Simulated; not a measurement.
# Na2O10Ge2Ta2, PBE: a self-consistent calculation at fixed positions

Program: an electronic-structure code (development build), plane waves with its own PAW datasets. The cell is disordered. It was generated, and needn't be a real material.

## Input

Lengths are in Å, energies in eV and positions fractional. Keys for the starting density, mixing and convergence are left out.

```yaml
crystal:
  lattice:
    - [5.814412, 0.920167, -2.052347]
    - [-0.074539, 5.261862, 0.30879]
    - [1.57871, -0.224961, 6.917326]
  atoms:
    - { symbol: Na, position: [0.287915, 0.406618, 0.857615] }
    - { symbol: Na, position: [0.67439, 0.81441, 0.461061] }
    - { symbol: O, position: [0.372629, 0.816608, 0.041146] }
    - { symbol: O, position: [0.532865, 0.221381, 0.613657] }
    - { symbol: Ge, position: [0.292357, 0.51527, 0.458078] }
    - { symbol: Ge, position: [0.364492, 0.901352, 0.72963] }
    - { symbol: O, position: [0.034215, 0.764359, 0.677868] }
    - { symbol: O, position: [0.837237, 0.413763, 0.704407] }
    - { symbol: O, position: [0.020274, 0.106222, 0.734065] }
    - { symbol: O, position: [0.721002, 0.147212, 0.835059] }
    - { symbol: Ta, position: [0.738501, 0.435966, 0.120905] }
    - { symbol: Ta, position: [0.112134, 0.03711, 0.359366] }
    - { symbol: O, position: [0.758511, 0.275861, 0.46979] }
    - { symbol: O, position: [0.461084, 0.219207, 0.289521] }
    - { symbol: O, position: [0.698309, 0.699087, 0.811336] }
    - { symbol: O, position: [0.148709, 0.444476, 0.16956] }
kpoints:
  mp_grid: { grid: [3, 4, 3], shift: [0.5, 0.0, 0.5] }
magnetization:
  spin_polarized: false
scf:
  occupations: { method: fermi_dirac }
  lower_state_search: "off"
hamiltonian:
  pseudopotentials: { kind: paw }
  xc: pbe
basis:
  ecutwfc: 420
```

## Result

- Free energy: -37070.8431 eV per cell, -2316.9277 eV per atom (its zero depends on the PAW datasets)
- Energy extrapolated to zero smearing: -37070.6697 eV per cell
- Valence electrons: 132
- k-points at the start of the run: 19
- Spin: not polarised

Electrons near each atom are the smooth valence density's integral over a sphere (radii in Å: Na 1.40, O 0.95, Ge 1.40, Ta 1.40). The spheres may overlap, only waves up to 11 Å⁻¹ are summed, and the values aren't ionic charges.

| Atom | Electrons |
|---|---|
| Na 1 | 8.33 |
| Na 2 | 8.31 |
| O 3 | 5.35 |
| O 4 | 5.42 |
| Ge 5 | 12.75 |
| Ge 6 | 12.72 |
| O 7 | 5.37 |
| O 8 | 5.26 |
| O 9 | 5.34 |
| O 10 | 5.27 |
| Ta 11 | 10.41 |
| Ta 12 | 10.58 |
| O 13 | 5.34 |
| O 14 | 5.41 |
| O 15 | 5.37 |
| O 16 | 5.41 |

Long-wave Fourier components of the smooth valence density, as its integral over the cell times exp(-iG·r), in electrons:

| h k l | d, Å | Re | Im |
|---|---|---|---|
| 0 0 1 | 7.045 | -18.3 | 14.6 |
| 1 0 0 | 6.147 | -9.84 | -8.10 |
| 0 1 0 | 5.233 | -5.03 | -7.81 |
| 1 0 -1 | 4.938 | 1.76 | 6.43 |
| 1 0 1 | 4.376 | -3.02 | 0.89 |
| 0 1 1 | 4.276 | -15.4 | 10.3 |
| 1 1 0 | 4.240 | 6.84 | -5.23 |
| 0 1 -1 | 4.130 | 1.17 | -9.94 |
| 1 -1 0 | 3.771 | -7.00 | 1.70 |
| 1 1 -1 | 3.723 | -7.20 | -10.8 |
| 1 1 1 | 3.549 | 0.18 | -10.7 |
| 0 0 2 | 3.522 | -11.9 | 5.72 |
| 1 -1 -1 | 3.473 | -5.83 | 6.17 |
| 1 0 -2 | 3.230 | -14.9 | 6.57 |

This state isn't known to be the ground state.
